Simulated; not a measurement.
# BiNd, r2SCAN: a self-consistent calculation at fixed positions

Program: an electronic-structure code (development build), plane waves with its own PAW datasets. The cell is a known structure type with other elements put in, then strained and with its atoms displaced. It was generated, and needn't be a real material.

## Input

Lengths are in Å, energies in eV and positions fractional. Keys for the starting density, mixing and convergence are left out.

```yaml
crystal:
  lattice:
    - [-0.038003, 3.223232, 3.199955]
    - [3.212473, -0.069728, 3.231679]
    - [3.181301, 3.223785, -0.038556]
  atoms:
    - { symbol: Bi, position: [0.011289, 0.007096, 0.990643] }
    - { symbol: Nd, position: [0.509574, 0.492942, 0.488836] }
kpoints:
  mp_grid: { grid: [5, 5, 5], shift: [0.0, 0.5, 0.0] }
magnetization:
  spin_polarized: false
scf:
  occupations: { method: fermi_dirac }
  lower_state_search: standard
hamiltonian:
  pseudopotentials: { kind: paw }
  xc: r2scan
basis:
  ecutwfc: 500
```

## Result

- Free energy: -19755.6913 eV per cell, -9877.8457 eV per atom (its zero depends on the PAW datasets)
- Energy extrapolated to zero smearing: -19755.5049 eV per cell
- Valence electrons: 29
- k-points at the start of the run: 63
- Spin: not polarised

Electrons near each atom are the smooth valence density's integral over a sphere (radii in Å: Bi 1.40, Nd 1.40). The spheres may overlap, only waves up to 11 Å⁻¹ are summed, and the values aren't ionic charges.

| Atom | Electrons |
|---|---|
| Bi 1 | 13.09 |
| Nd 2 | 11.46 |

Long-wave Fourier components of the smooth valence density, as the integral over the cell of the density times exp(-iG·r), in electrons:

| h k l | d, Å | Re | Im |
|---|---|---|---|
| 0 1 0 | 3.788 | 1.57 | -0.82 |
| 0 0 1 | 3.739 | 1.59 | 0.00 |
| 1 0 0 | 3.739 | 1.57 | -0.20 |
| 1 1 1 | 3.681 | 1.56 | -0.99 |
| 1 0 1 | 3.257 | 15.8 | -0.04 |
| 1 1 0 | 3.235 | 15.6 | -1.10 |
| 0 1 1 | 3.215 | 15.5 | 0.92 |
| 0 1 -1 | 2.320 | 9.97 | -0.69 |
| 1 -1 0 | 2.313 | 9.92 | -0.61 |
| 1 0 -1 | 2.283 | 9.65 | -1.26 |
| 1 2 1 | 2.277 | 9.63 | -0.12 |
| 2 1 1 | 2.271 | 9.61 | -0.71 |
| 1 1 2 | 2.264 | 9.56 | 0.54 |
| 1 -1 1 | 1.984 | 1.03 | 0.26 |

This state isn't known to be the ground state. Spin polarisation was switched off, and a magnetic state may lie much lower.
